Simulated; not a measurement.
# UBr4O4Rb2, a composed functional: a self-consistent calculation at fixed positions

Program: an electronic-structure code (development build), plane waves with its own PAW datasets. The cell matches entry 4326619 of the Crystallography Open Database, at 1.000 times its volume per atom.

## Input

Lengths are in Å, energies in eV and positions fractional. Keys for the starting density, mixing and convergence are left out.

```yaml
crystal:
  lattice:
    - [6.862, 0.0, 0.0]
    - [-3.18241, 6.14999, 0.0]
    - [-1.22911, -1.20631, 7.54187]
  atoms:
    - { symbol: U, position: [0.0, 0.0, 0.5] }
    - { symbol: Br, position: [0.17431, 0.39301, 0.35587] }
    - { symbol: Br, position: [0.82569, 0.60699, 0.64413] }
    - { symbol: Br, position: [0.22613, 0.23104, 0.8447] }
    - { symbol: Br, position: [0.77387, 0.76896, 0.1553] }
    - { symbol: O, position: [0.7634, 0.0281, 0.5246] }
    - { symbol: O, position: [0.2366, 0.9719, 0.4754] }
    - { symbol: O, position: [0.2535, 0.7771, 0.0685] }
    - { symbol: O, position: [0.7465, 0.2229, 0.9315] }
    - { symbol: Rb, position: [0.57143, 0.22727, 0.24637] }
    - { symbol: Rb, position: [0.42857, 0.77273, 0.75363] }
kpoints:
  mp_grid: { grid: [3, 3, 3], shift: [0.0, 0.5, 0.0] }
magnetization:
  spin_polarized: false
scf:
  occupations: { method: cold, width: 0.011 }
  lower_state_search: "off"
hamiltonian:
  pseudopotentials: { kind: paw }
  xc: { exchange: { b88: 0.48, slater: 0.52 }, correlation: pbe }
basis:
  ecutwfc: 420
```

## Result

- Free energy: -33382.0842 eV per cell, -3034.7349 eV per atom (its zero depends on the PAW datasets)
- Energy extrapolated to zero smearing: -33382.0839 eV per cell
- Valence electrons: 84
- k-points at the start of the run: 14
- Spin: not polarised

Electrons near each atom are the smooth valence density's integral over a sphere (radii in Å: U 1.40, Br 1.40, O 0.95, Rb 1.40). The spheres may overlap, only waves up to 11 Å⁻¹ are summed, and the values aren't ionic charges.

| Atom | Electrons |
|---|---|
| U 1 | 12.24 |
| Br 2 | 6.01 |
| Br 3 | 6.01 |
| Br 4 | 5.95 |
| Br 5 | 5.95 |
| O 6 | 5.84 |
| O 7 | 5.84 |
| O 8 | 5.14 |
| O 9 | 5.14 |
| Rb 10 | 7.45 |
| Rb 11 | 7.45 |

Long-wave Fourier components of the smooth valence density, as the integral over the cell of the density times exp(-iG·r), in electrons:

| h k l | d, Å | Re | Im |
|---|---|---|---|
| 0 0 1 | 7.542 | -12.9 | 0.00 |
| 0 1 0 | 6.073 | 18.1 | 0.00 |
| 1 0 0 | 5.954 | 5.43 | 0.00 |
| 1 -1 0 | 5.879 | 3.82 | 0.00 |
| 1 0 -1 | 5.249 | -14.0 | 0.00 |
| 0 1 -1 | 5.144 | -8.03 | 0.00 |
| 1 -1 -1 | 4.772 | -8.34 | 0.00 |
| 1 -1 1 | 4.512 | -18.6 | 0.00 |
| 0 1 1 | 4.402 | -16.3 | 0.00 |
| 1 0 1 | 4.253 | -11.2 | 0.00 |
| 0 0 2 | 3.771 | 7.86 | 0.00 |
| 1 0 -2 | 3.546 | 6.38 | 0.00 |
| 1 1 0 | 3.498 | 7.97 | 0.00 |
| 1 1 -1 | 3.473 | -11.5 | 0.00 |

This state isn't known to be the ground state.
